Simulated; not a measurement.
# TaS2Pb, a composed functional: a self-consistent calculation at fixed positions

Program: an electronic-structure code (development build), plane waves with its own PAW datasets. The cell is a known structure type with other elements put in, then strained and with its atoms displaced. It was generated, and needn't be a real material.

## Input

Lengths are in Å, energies in eV and positions fractional. Keys for the starting density, mixing and convergence are left out.

```yaml
crystal:
  lattice:
    - [3.22213, -0.004107, -0.019879]
    - [-1.614622, 2.794885, -0.014575]
    - [-0.054033, -0.076941, 8.971932]
  atoms:
    - { symbol: Ta, position: [0.257029, 0.637567, 0.509591] }
    - { symbol: S, position: [0.95969, 0.013721, 0.335101] }
    - { symbol: S, position: [0.017979, 0.007301, 0.685363] }
    - { symbol: Pb, position: [0.015473, 0.057797, 0.022852] }
kpoints:
  mp_grid: { grid: [6, 6, 2], shift: [0.5, 0.5, 0.5] }
magnetization:
  spin_polarized: false
scf:
  occupations: { method: fermi_dirac }
  lower_state_search: "off"
hamiltonian:
  pseudopotentials: { kind: paw }
  xc: { exchange: pbe, correlation: pbe }
basis:
  ecutwfc: 420
```

## Result

- Free energy: -23645.6151 eV per cell, -5911.4038 eV per atom (its zero depends on the PAW datasets)
- Energy extrapolated to zero smearing: -23645.5892 eV per cell
- Valence electrons: 39
- k-points at the start of the run: 36
- Spin: not polarised

Electrons near each atom are the smooth valence density's integral over a sphere (radii in Å: Ta 1.40, S 1.32, Pb 1.40). The spheres may overlap, only waves up to 11 Å⁻¹ are summed, and the values aren't ionic charges.

| Atom | Electrons |
|---|---|
| Ta 1 | 11.58 |
| S 2 | 5.63 |
| S 3 | 5.59 |
| Pb 4 | 12.03 |

Long-wave Fourier components of the smooth valence density, as the integral over the cell of the density times exp(-iG·r), in electrons:

| h k l | d, Å | Re | Im |
|---|---|---|---|
| 0 0 1 | 8.970 | -4.14 | -0.79 |
| 0 0 2 | 4.485 | 14.2 | -3.38 |
| 0 0 3 | 2.990 | 5.53 | -2.96 |
| 1 -1 0 | 2.794 | 6.72 | 6.52 |
| 0 1 0 | 2.792 | 7.13 | 1.82 |
| 1 0 0 | 2.788 | 11.1 | -6.36 |
| 0 1 -1 | 2.679 | 8.50 | -5.49 |
| 1 0 -1 | 2.677 | 3.89 | 5.65 |
| 1 -1 -1 | 2.669 | 7.76 | -1.51 |
| 1 -1 1 | 2.666 | 9.25 | -3.36 |
| 0 1 1 | 2.653 | 7.10 | -7.32 |
| 1 0 1 | 2.648 | 5.67 | 4.04 |
| 0 1 -2 | 2.389 | 0.19 | 2.64 |
| 1 0 -2 | 2.388 | 4.59 | -3.95 |

This state isn't known to be the ground state.
